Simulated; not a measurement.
# SiBCPH6, r2SCAN: a self-consistent calculation at fixed positions

Program: an electronic-structure code (development build), plane waves with its own PAW datasets. The system is an isolated atom, molecule or cluster in a periodic box.

## Input

Lengths are in Å, energies in eV and positions fractional. Keys for the starting density, mixing and convergence are left out.

```yaml
crystal:
  lattice:
    - [16.019849, 0.0, 0.0]
    - [0.0, 15.271565, 0.0]
    - [0.0, 0.0, 15.293351]
  atoms:
    - { symbol: Si, position: [0.574145547, 0.562825857, 0.559590415] }
    - { symbol: B, position: [0.50366684, 0.502049545, 0.474929667] }
    - { symbol: C, position: [0.454951362, 0.456800854, 0.424687827] }
    - { symbol: P, position: [0.418955287, 0.353702707, 0.436627921] }
    - { symbol: H, position: [0.543832888, 0.549200616, 0.648603413] }
    - { symbol: H, position: [0.579853927, 0.648102119, 0.546224366] }
    - { symbol: H, position: [0.664539219, 0.526474331, 0.553592077] }
    - { symbol: H, position: [0.443062149, 0.48301438, 0.351396587] }
    - { symbol: H, position: [0.335460781, 0.38322389, 0.461643662] }
    - { symbol: H, position: [0.446645359, 0.351897881, 0.525826617] }
kpoints:
  mp_grid: { grid: [1, 1, 1], shift: [0.0, 0.0, 0.0] }
magnetization:
  spin_polarized: false
scf:
  occupations: { method: fermi_dirac, width: 0.019 }
  lower_state_search: "off"
hamiltonian:
  pseudopotentials: { kind: paw }
  xc: r2scan
basis:
  ecutwfc: 500
```

## Result

- Free energy: -1898.4975 eV per cell, -189.8498 eV per atom (its zero depends on the PAW datasets)
- Energy extrapolated to zero smearing: -1898.4975 eV per cell
- Valence electrons: 22
- k-points at the start of the run: 1
- Spin: not polarised

Electrons near each atom are the smooth valence density's integral over a sphere (radii in Å: Si 1.40, B 1.15, C 1.06, P 1.39, H 0.66). The spheres may overlap, only waves up to 11 Å⁻¹ are summed, and the values aren't ionic charges.

| Atom | Electrons |
|---|---|
| Si 1 | 4.18 |
| B 2 | 3.46 |
| C 3 | 4.57 |
| P 4 | 5.31 |
| H 5 | 0.74 |
| H 6 | 0.83 |
| H 7 | 0.69 |
| H 8 | 0.72 |
| H 9 | 0.72 |
| H 10 | 0.75 |

Long-wave Fourier components of the smooth valence density, as its integral over the cell times exp(-iG·r), in electrons:

| h k l | d, Å | Re | Im |
|---|---|---|---|
| 1 0 0 | 16.020 | -19.0 | -1.59 |
| 0 0 1 | 15.293 | -19.3 | -2.19 |
| 0 1 0 | 15.272 | -17.9 | -3.73 |
| 1 0 1 | 11.062 | 13.6 | 3.47 |
| 1 0 -1 | 11.062 | 19.6 | -0.66 |
| 1 1 0 | 11.054 | 11.3 | 3.70 |
| 1 -1 0 | 11.054 | 19.6 | -2.48 |
| 0 1 1 | 10.806 | 12.5 | 4.97 |
| 0 1 -1 | 10.806 | 18.7 | 1.81 |
| 1 1 1 | 8.959 | -4.76 | -4.41 |
| 1 1 -1 | 8.959 | -14.7 | -2.24 |
| 1 -1 1 | 8.959 | -17.4 | 0.23 |
| 1 -1 -1 | 8.959 | -17.0 | 4.34 |
| 2 0 0 | 8.010 | 11.9 | 2.80 |

This state isn't known to be the ground state.
